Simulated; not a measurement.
# Fe2O4, r2SCAN: a self-consistent calculation at fixed positions

Program: an electronic-structure code (development build), plane waves with its own PAW datasets. The cell is a known structure type with other elements put in, at an estimated volume. It was generated, and needn't be a real material.

## Input

Lengths are in Å, energies in eV and positions fractional. Keys for the starting density, mixing and convergence are left out.

```yaml
crystal:
  lattice:
    - [4.44916842, 0.0, 0.0]
    - [0.0, 4.44916842, 0.0]
    - [0.0, 0.0, 2.92466832]
  atoms:
    - { symbol: Fe, position: [0.0, 0.0, 0.0], spin: 4.0 }
    - { symbol: Fe, position: [0.5, 0.5, 0.5], spin: -4.0 }
    - { symbol: O, position: [0.304, 0.304, 0.0] }
    - { symbol: O, position: [0.696, 0.696, 0.0] }
    - { symbol: O, position: [0.804, 0.196, 0.5] }
    - { symbol: O, position: [0.196, 0.804, 0.5] }
kpoints:
  mp_grid: { grid: [4, 4, 6], shift: [0.5, 0.5, 0.0] }
magnetization:
  spin_polarized: true
scf:
  occupations: { method: gaussian, width: 0.022 }
hamiltonian:
  pseudopotentials: { kind: paw }
  xc: r2scan
basis:
  ecutwfc: 500
```

## Result

- Free energy: -11243.6741 eV per cell, -1873.9457 eV per atom (its zero depends on the PAW datasets)
- Energy extrapolated to zero smearing: -11243.6740 eV per cell
- Valence electrons: 56
- k-points at the start of the run: 24
- Spin: collinear
- Total spin moment of the cell: about 1.4 μB

Electrons near each atom are the smooth valence density's integral over a sphere (radii in Å: Fe 1.40, O 0.95). The spheres may overlap, only waves up to 11 Å⁻¹ are summed, and the values aren't ionic charges. The spin moments are the program's own, from other spheres that don't overlap.

| Atom | Electrons | Spin moment, μB |
|---|---|---|
| Fe 1 | 16.58 | 3.27 |
| Fe 2 | 16.65 | -2.19 |
| O 3 | 5.69 | -0.02 |
| O 4 | 5.69 | -0.02 |
| O 5 | 5.71 | 0.11 |
| O 6 | 5.71 | 0.11 |

Long-wave Fourier components of the smooth valence density, as its integral over the cell times exp(-iG·r), in electrons:

| h k l | d, Å | Re | Im |
|---|---|---|---|
| 0 1 0 | 4.449 | -0.03 | 0.00 |
| 1 0 0 | 4.449 | -0.03 | 0.00 |
| 1 1 0 | 3.146 | 24.8 | 0.00 |
| 1 -1 0 | 3.146 | 24.7 | 0.00 |
| 0 1 1 | 2.444 | 14.6 | 0.00 |
| 0 1 -1 | 2.444 | 14.6 | 0.00 |
| 1 0 1 | 2.444 | 14.6 | 0.00 |
| 1 0 -1 | 2.444 | 14.6 | 0.00 |
| 0 2 0 | 2.225 | 7.68 | 0.00 |
| 2 0 0 | 2.225 | 7.68 | 0.00 |
| 1 1 1 | 2.142 | -11.7 | 0.00 |
| 1 1 -1 | 2.142 | -11.7 | 0.00 |
| 1 -1 1 | 2.142 | 11.7 | 0.00 |
| 1 -1 -1 | 2.142 | 11.7 | 0.00 |

This state isn't known to be the ground state.
